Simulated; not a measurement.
# Ge2Os6, PBE with spin-orbit coupling: a self-consistent calculation at fixed positions

Program: an electronic-structure code (development build), plane waves with its own PAW datasets. The cell is a known structure type with other elements put in, at an estimated volume. It was generated, and needn't be a real material.

## Input

Lengths are in Å, energies in eV and positions fractional. Keys for the starting density, mixing and convergence are left out.

```yaml
crystal:
  lattice:
    - [5.25044382, 0.0, 0.0]
    - [0.0, 4.22096436, 0.0]
    - [0.0, 0.0, 4.44177753]
  atoms:
    - { symbol: Ge, position: [0.0, 0.0, 0.33] }
    - { symbol: Ge, position: [0.5, 0.5, 0.67] }
    - { symbol: Os, position: [0.25, 0.0, 0.833], spin: 2, spin_axis: [0.0, 0.0, 1.0] }
    - { symbol: Os, position: [0.75, 0.0, 0.833], spin: 2, spin_axis: [0.0, 0.0, 1.0] }
    - { symbol: Os, position: [0.75, 0.5, 0.167], spin: 2, spin_axis: [0.0, 0.0, 1.0] }
    - { symbol: Os, position: [0.25, 0.5, 0.167], spin: 2, spin_axis: [0.0, 0.0, 1.0] }
    - { symbol: Os, position: [0.0, 0.5, 0.67], spin: 2, spin_axis: [0.0, 0.0, 1.0] }
    - { symbol: Os, position: [0.5, 0.0, 0.33], spin: 2, spin_axis: [0.0, 0.0, 1.0] }
kpoints:
  mp_grid: { grid: [4, 4, 4], shift: [0.0, 0.5, 0.5] }
magnetization:
  noncollinear: true
  spin_orbit: true
scf:
  occupations: { method: fermi_dirac }
hamiltonian:
  pseudopotentials: { kind: paw_fr }
  xc: pbe
basis:
  ecutwfc: 420
```

## Result

- Free energy: -77066.3580 eV per cell, -9633.2948 eV per atom (its zero depends on the PAW datasets)
- Energy extrapolated to zero smearing: -77066.2517 eV per cell
- Valence electrons: 124
- k-points at the start of the run: 12
- Spin: spinor wavefunctions, with every site's spin moment under 0.01 μB

Electrons near each atom are the smooth valence density's integral over a sphere (radii in Å: Ge 1.40, Os 1.40). The spheres may overlap, only waves up to 11 Å⁻¹ are summed, and the values aren't ionic charges.

| Atom | Electrons |
|---|---|
| Ge 1 | 13.98 |
| Ge 2 | 13.98 |
| Os 3 | 15.66 |
| Os 4 | 15.66 |
| Os 5 | 15.66 |
| Os 6 | 15.66 |
| Os 7 | 15.71 |
| Os 8 | 15.71 |

Long-wave Fourier components of the smooth valence density, as its integral over the cell times exp(-iG·r), in electrons:

| h k l | d, Å | Re | Im |
|---|---|---|---|
| 0 0 1 | 4.442 | 1.46 | 0.00 |
| 1 0 1 | 3.391 | 0.00 | -0.17 |
| 1 0 -1 | 3.391 | 0.00 | 0.17 |
| 1 1 0 | 3.290 | 0.39 | 0.00 |
| 1 -1 0 | 3.290 | 0.39 | 0.00 |
| 0 1 1 | 3.060 | 0.00 | -1.19 |
| 0 1 -1 | 3.060 | 0.00 | 1.19 |
| 1 1 1 | 2.644 | -1.00 | 0.00 |
| 1 1 -1 | 2.644 | -1.00 | 0.00 |
| 1 -1 1 | 2.644 | -1.00 | 0.00 |
| 1 -1 -1 | 2.644 | -1.00 | 0.00 |
| 2 0 0 | 2.625 | 2.18 | 0.00 |
| 2 0 1 | 2.260 | -26.3 | 0.00 |
| 2 0 -1 | 2.260 | -26.3 | 0.00 |

This state isn't known to be the ground state.
